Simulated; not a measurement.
# PbO3ZrIr, PBE: a self-consistent calculation at fixed positions

Program: an electronic-structure code (development build), plane waves with its own PAW datasets. The cell is a crystal's, with a point defect. It was generated, and needn't be a real material.

## Input

Lengths are in Å, energies in eV and positions fractional. Keys for the starting density, mixing and convergence are left out.

```yaml
crystal:
  lattice:
    - [3.281724, 3.316468, 0.088132]
    - [3.122472, -3.157406, 0.0549]
    - [-0.100389, -0.023297, -4.601893]
  atoms:
    - { symbol: Pb, position: [0.007022, 0.992617, 0.018392] }
    - { symbol: O, position: [0.523071, 0.057421, 0.500888] }
    - { symbol: O, position: [0.952815, 0.526547, 0.476012] }
    - { symbol: O, position: [0.481569, 0.52401, 0.013898] }
    - { symbol: Zr, position: [0.469994, 0.520061, 0.486643] }
    - { symbol: Ir, position: [0.146817, 0.050562, 0.487114] }
kpoints:
  mp_grid: { grid: [4, 4, 4], shift: [0.5, 0.5, 0.5] }
magnetization:
  spin_polarized: false
scf:
  occupations: { method: cold, width: 0.042 }
  lower_state_search: "off"
hamiltonian:
  pseudopotentials: { kind: paw }
  xc: pbe
total_charge: -1
basis:
  ecutwfc: 420
```

## Result

- Free energy: -29712.9140 eV per cell, -4952.1523 eV per atom (its zero depends on the PAW datasets)
- Energy extrapolated to zero smearing: -29712.9144 eV per cell
- Valence electrons: 62
- k-points at the start of the run: 32
- Spin: not polarised

Electrons near each atom are the smooth valence density's integral over a sphere (radii in Å: Pb 1.40, O 0.95, Zr 1.40, Ir 1.40). The spheres may overlap, only waves up to 11 Å⁻¹ are summed, and the values aren't ionic charges.

| Atom | Electrons |
|---|---|
| Pb 1 | 12.48 |
| O 2 | 5.91 |
| O 3 | 5.60 |
| O 4 | 5.59 |
| Zr 5 | 10.24 |
| Ir 6 | 17.13 |

Long-wave Fourier components of the smooth valence density, as its integral over the cell times exp(-iG·r), in electrons:

| h k l | d, Å | Re | Im |
|---|---|---|---|
| 1 0 0 | 4.663 | 4.66 | -11.1 |
| 0 0 1 | 4.598 | -16.8 | -4.27 |
| 0 1 0 | 4.439 | 8.83 | -2.77 |
| 1 0 -1 | 3.338 | 4.12 | 8.27 |
| 1 -1 0 | 3.234 | 18.7 | -6.76 |
| 0 1 -1 | 3.234 | -0.29 | 4.56 |
| 1 0 1 | 3.213 | 2.45 | 5.62 |
| 1 1 0 | 3.197 | 13.7 | -8.09 |
| 0 1 1 | 3.155 | -0.33 | 4.34 |
| 1 1 -1 | 2.680 | 11.2 | 7.61 |
| 1 -1 -1 | 2.656 | 6.61 | 8.24 |
| 1 -1 1 | 2.635 | 5.51 | 5.00 |
| 1 1 1 | 2.573 | 9.27 | 4.94 |
| 2 0 0 | 2.331 | 17.2 | -4.45 |

This state isn't known to be the ground state.
